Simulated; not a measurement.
# SrCsNi2Cl6, r2SCAN +U: a self-consistent calculation at fixed positions

Program: an electronic-structure code (development build), plane waves with its own PAW datasets. The cell is a crystal's, with a point defect. It was generated, and needn't be a real material.

## Input

Lengths are in Å, energies in eV and positions fractional. Keys for the starting density, mixing and convergence are left out.

```yaml
crystal:
  lattice:
    - [6.814299, 0.120037, 0.143418]
    - [-3.303194, 6.194827, 0.079228]
    - [0.118878, 0.144465, 5.687972]
  atoms:
    - { symbol: Sr, position: [0.316352, 0.662767, 0.739129] }
    - { symbol: Cs, position: [0.666483, 0.334103, 0.260627] }
    - { symbol: Ni, position: [0.004004, 0.010624, 0.002658] }
    - { symbol: Ni, position: [0.997879, 0.996858, 0.49959] }
    - { symbol: Cl, position: [0.136296, 0.302338, 0.264266] }
    - { symbol: Cl, position: [0.847236, 0.150259, 0.736082] }
    - { symbol: Cl, position: [0.699981, 0.852449, 0.254555] }
    - { symbol: Cl, position: [0.852006, 0.705679, 0.76829] }
    - { symbol: Cl, position: [0.138482, 0.840818, 0.242418] }
    - { symbol: Cl, position: [0.304499, 0.15022, 0.748762] }
kpoints:
  mp_grid: { grid: [3, 3, 3], shift: [0.5, 0.0, 0.5] }
magnetization:
  spin_polarized: false
scf:
  occupations: { method: gaussian, width: 0.0141 }
  lower_state_search: "off"
hamiltonian:
  pseudopotentials: { kind: paw }
  xc: r2scan
  hubbard: { projectors: atomic, sites: [{ species: Ni, l: d, u_eff: 4.41 }] }
basis:
  ecutwfc: 500
```

## Result

- Free energy: -27442.9349 eV per cell, -2744.2935 eV per atom (its zero depends on the PAW datasets)
- Energy extrapolated to zero smearing: -27442.9342 eV per cell
- Valence electrons: 97
- k-points at the start of the run: 14
- Spin: not polarised

Electrons near each atom are the smooth valence density's integral over a sphere (radii in Å: Sr 1.40, Cs 1.40, Ni 1.38, Cl 1.28). The spheres may overlap, only waves up to 11 Å⁻¹ are summed, and the values aren't ionic charges.

| Atom | Electrons |
|---|---|
| Sr 1 | 7.81 |
| Cs 2 | 6.70 |
| Ni 3 | 17.84 |
| Ni 4 | 17.88 |
| Cl 5 | 6.31 |
| Cl 6 | 6.32 |
| Cl 7 | 6.32 |
| Cl 8 | 6.31 |
| Cl 9 | 6.33 |
| Cl 10 | 6.31 |

Eigenvalues of the Hubbard occupation matrices (for one spin):

- Ni 3 3d: 0.55 0.95 0.99 0.99 0.99
- Ni 4 3d: 0.56 0.94 0.99 0.99 0.99

Long-wave Fourier components of the smooth valence density, as its integral over the cell times exp(-iG·r), in electrons:

| h k l | d, Å | Re | Im |
|---|---|---|---|
| 0 1 0 | 6.246 | 36.2 | 0.16 |
| 1 0 0 | 6.061 | 37.7 | -0.71 |
| 1 -1 0 | 5.897 | 35.2 | 1.34 |
| 0 0 1 | 5.679 | -1.23 | 0.57 |
| 0 1 1 | 4.307 | -2.70 | -0.53 |
| 1 0 1 | 4.274 | 4.07 | -1.37 |
| 1 -1 1 | 4.116 | -1.70 | -1.91 |
| 0 1 -1 | 4.104 | 2.77 | 0.61 |
| 1 -1 -1 | 4.066 | 2.59 | 0.18 |
| 1 0 -1 | 4.026 | -3.21 | 0.72 |
| 1 1 0 | 3.605 | 30.8 | 0.57 |
| 1 -2 0 | 3.502 | 30.2 | 0.96 |
| 2 -1 0 | 3.404 | 29.9 | 1.83 |
| 1 1 1 | 3.135 | -1.42 | -0.28 |

This state isn't known to be the ground state.
